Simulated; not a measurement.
# Cl12Ru4, a composed functional: a self-consistent calculation at fixed positions

Program: an electronic-structure code (development build), plane waves with its own PAW datasets. The cell matches entry 1535287 of the Crystallography Open Database, at 1.029 times its volume per atom.

## Input

Lengths are in Å, energies in eV and positions fractional. Keys for the starting density, mixing and convergence are left out.

```yaml
crystal:
  lattice:
    - [10.67680984, 0.0, 0.0]
    - [0.0, 5.68766241, 0.0]
    - [0.0, 0.0, 6.16427596]
  atoms:
    - { symbol: Cl, position: [0.599, 0.25, 0.595] }
    - { symbol: Cl, position: [0.901, 0.25, 0.595] }
    - { symbol: Cl, position: [0.099, 0.75, 0.405] }
    - { symbol: Cl, position: [0.401, 0.75, 0.405] }
    - { symbol: Ru, position: [0.25, 0.01634, 0.2555] }
    - { symbol: Ru, position: [0.25, 0.48366, 0.2555] }
    - { symbol: Ru, position: [0.75, 0.98366, 0.7445] }
    - { symbol: Ru, position: [0.75, 0.51634, 0.7445] }
    - { symbol: Cl, position: [0.4079, 0.25, 0.0988] }
    - { symbol: Cl, position: [0.0921, 0.25, 0.0988] }
    - { symbol: Cl, position: [0.9079, 0.75, 0.9012] }
    - { symbol: Cl, position: [0.5921, 0.75, 0.9012] }
    - { symbol: Cl, position: [0.25, 0.25, 0.5688] }
    - { symbol: Cl, position: [0.75, 0.75, 0.4312] }
    - { symbol: Cl, position: [0.25, 0.75, 0.9536] }
    - { symbol: Cl, position: [0.75, 0.25, 0.0464] }
kpoints:
  mp_grid: { grid: [2, 3, 3], shift: [0.0, 0.0, 0.5] }
magnetization:
  spin_polarized: false
scf:
  occupations: { method: fermi_dirac, width: 0.1045 }
  lower_state_search: "off"
hamiltonian:
  pseudopotentials: { kind: paw }
  xc: { exchange: slater, correlation: lda }
basis:
  ecutwfc: 420
```

## Result

- Free energy: -35570.2790 eV per cell, -2223.1424 eV per atom (its zero depends on the PAW datasets)
- Energy extrapolated to zero smearing: -35570.0694 eV per cell
- Valence electrons: 148
- k-points at the start of the run: 8
- Spin: not polarised

Electrons near each atom are the smooth valence density's integral over a sphere (radii in Å: Cl 1.28, Ru 1.40). The spheres may overlap, only waves up to 11 Å⁻¹ are summed, and the values aren't ionic charges.

| Atom | Electrons |
|---|---|
| Cl 1 | 6.19 |
| Cl 2 | 6.19 |
| Cl 3 | 6.19 |
| Cl 4 | 6.19 |
| Ru 5 | 15.28 |
| Ru 6 | 15.28 |
| Ru 7 | 15.28 |
| Ru 8 | 15.28 |
| Cl 9 | 6.21 |
| Cl 10 | 6.21 |
| Cl 11 | 6.21 |
| Cl 12 | 6.21 |
| Cl 13 | 6.22 |
| Cl 14 | 6.22 |
| Cl 15 | 6.19 |
| Cl 16 | 6.19 |

Long-wave Fourier components of the smooth valence density, as the integral over the cell of the density times exp(-iG·r), in electrons:

| h k l | d, Å | Re | Im |
|---|---|---|---|
| 0 0 1 | 6.164 | -1.67 | 0.00 |
| 1 0 1 | 5.338 | -59.7 | 0.00 |
| 1 0 -1 | 5.338 | 59.7 | 0.00 |
| 2 0 0 | 5.338 | -59.4 | 0.00 |
| 1 1 0 | 5.020 | -4.57 | 0.00 |
| 1 -1 0 | 5.020 | 4.57 | 0.00 |
| 0 1 1 | 4.180 | -4.08 | 0.00 |
| 0 1 -1 | 4.180 | 4.08 | 0.00 |
| 2 0 1 | 4.035 | 2.29 | 0.00 |
| 2 0 -1 | 4.035 | 2.29 | 0.00 |
| 1 1 1 | 3.892 | 0.28 | 0.00 |
| 1 1 -1 | 3.892 | 0.28 | 0.00 |
| 1 -1 1 | 3.892 | -0.28 | 0.00 |
| 1 -1 -1 | 3.892 | -0.28 | 0.00 |

This state isn't known to be the ground state.
